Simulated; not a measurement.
# SiPb, a composed functional: a self-consistent calculation at fixed positions

Program: an electronic-structure code (development build), plane waves with its own PAW datasets. The cell is a known structure type with other elements put in, at an estimated volume. It was generated, and needn't be a real material.

## Input

Lengths are in Å, energies in eV and positions fractional. Keys for the starting density, mixing and convergence are left out.

```yaml
crystal:
  lattice:
    - [4.129897, 0.0, 0.0]
    - [0.0, 4.129897, 0.0]
    - [0.0, 0.0, 5.128524]
  atoms:
    - { symbol: Si, position: [0.5, 0.5, 0.5] }
    - { symbol: Pb, position: [0.0, 0.0, 0.0] }
kpoints:
  mp_grid: { grid: [3, 3, 2], shift: [0, 0, 0] }
magnetization:
  spin_polarized: false
scf:
  occupations: { method: fermi_dirac }
hamiltonian:
  pseudopotentials: { kind: paw }
  xc:
    exchange: pbe
    correlation: pbe
    exx: [{ coeff: 0.352, omega: 0.726 }, { coeff: 0.035 }]
basis:
  ecutwfc: 420
```

## Result

The hybrid ran on the mesh above. Its free energy and density were then corrected to a 4×4×4 mesh, by adding the change that a PBE run showed between the two meshes.

- Free energy: -12544.1018 eV per cell, -6272.0509 eV per atom (its zero depends on the PAW datasets)
- Valence electrons: 18
- k-points at the start of the run: 6
- Spin: not polarised

Electrons near each atom are the smooth valence density's integral over a sphere (radii in Å: Si 1.40, Pb 1.40). The spheres may overlap, only waves up to 11 Å⁻¹ are summed, and the values aren't ionic charges.

| Atom | Electrons |
|---|---|
| Si 1 | 2.52 |
| Pb 2 | 11.75 |

Long-wave Fourier components of the smooth valence density, as its integral over the cell times exp(-iG·r), in electrons:

| h k l | d, Å | Re | Im |
|---|---|---|---|
| 0 0 1 | 5.128 | 8.35 | 0.00 |
| 0 1 0 | 4.130 | 7.73 | 0.00 |
| 1 0 0 | 4.130 | 7.73 | 0.00 |
| 0 1 1 | 3.217 | 9.02 | 0.00 |
| 0 1 -1 | 3.217 | 9.02 | 0.00 |
| 1 0 1 | 3.217 | 9.02 | 0.00 |
| 1 0 -1 | 3.217 | 9.02 | 0.00 |
| 1 1 0 | 2.920 | 8.04 | 0.00 |
| 1 -1 0 | 2.920 | 8.04 | 0.00 |
| 0 0 2 | 2.564 | 6.69 | 0.00 |
| 1 1 1 | 2.538 | 5.72 | 0.00 |
| 1 1 -1 | 2.538 | 5.72 | 0.00 |
| 1 -1 1 | 2.538 | 5.72 | 0.00 |
| 1 -1 -1 | 2.538 | 5.72 | 0.00 |

This state isn't known to be the ground state.
